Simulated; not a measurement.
# Sb4Cr2, a composed functional: a self-consistent calculation at fixed positions

Program: an electronic-structure code (development build), plane waves with its own PAW datasets. The cell is a crystal's, with a point defect. It was generated, and needn't be a real material.

## Input

Lengths are in Å, energies in eV and positions fractional. Keys for the starting density, mixing and convergence are left out.

```yaml
crystal:
  lattice:
    - [6.133111, -0.000349, -0.050555]
    - [-0.000398, 7.107437, 0.049499]
    - [-0.027439, 0.023558, 3.396918]
  atoms:
    - { symbol: Sb, position: [0.952055, 0.037059, 0.082972] }
    - { symbol: Cr, position: [0.472233, 0.486663, 0.438113] }
    - { symbol: Cr, position: [0.166151, 0.375975, 0.026216] }
    - { symbol: Sb, position: [0.878606, 0.643888, 0.080959] }
    - { symbol: Sb, position: [0.698638, 0.154777, 0.541205] }
    - { symbol: Sb, position: [0.275037, 0.860032, 0.365679] }
kpoints:
  mp_grid: { grid: [3, 3, 5], shift: [0.0, 0.5, 0.5] }
magnetization:
  spin_polarized: false
scf:
  occupations: { method: fermi_dirac }
  lower_state_search: "off"
hamiltonian:
  pseudopotentials: { kind: paw }
  xc: { exchange: r2scan, correlation: pbe }
basis:
  ecutwfc: 500
```

## Result

- Free energy: -32749.6143 eV per cell, -5458.2691 eV per atom (its zero depends on the PAW datasets)
- Energy extrapolated to zero smearing: -32749.5039 eV per cell
- Valence electrons: 88
- k-points at the start of the run: 23
- Spin: not polarised

Electrons near each atom are the smooth valence density's integral over a sphere (radii in Å: Sb 1.40, Cr 1.40). The spheres may overlap, only waves up to 11 Å⁻¹ are summed, and the values aren't ionic charges.

| Atom | Electrons |
|---|---|
| Sb 1 | 13.69 |
| Cr 2 | 12.98 |
| Cr 3 | 13.07 |
| Sb 4 | 13.11 |
| Sb 5 | 13.45 |
| Sb 6 | 13.12 |

Long-wave Fourier components of the smooth valence density, as the integral over the cell of the density times exp(-iG·r), in electrons:

| h k l | d, Å | Re | Im |
|---|---|---|---|
| 0 1 0 | 7.107 | -1.25 | -3.45 |
| 1 0 0 | 6.133 | 9.40 | -0.81 |
| 1 1 0 | 4.643 | 14.8 | 9.07 |
| 1 -1 0 | 4.643 | 4.33 | 3.91 |
| 0 2 0 | 3.554 | 11.4 | -1.69 |
| 0 0 1 | 3.396 | 1.66 | -19.9 |
| 0 1 1 | 3.081 | 4.14 | 1.34 |
| 1 2 0 | 3.075 | 31.0 | -8.29 |
| 1 -2 0 | 3.075 | -34.1 | 3.50 |
| 2 0 0 | 3.066 | -3.83 | 6.60 |
| 0 1 -1 | 3.048 | -12.0 | 1.14 |
| 1 0 -1 | 2.992 | 36.0 | 3.17 |
| 1 0 1 | 2.951 | 23.0 | -5.37 |
| 2 1 0 | 2.815 | -24.3 | 1.12 |

This state isn't known to be the ground state. Spin polarisation was switched off, and a magnetic state may lie much lower.
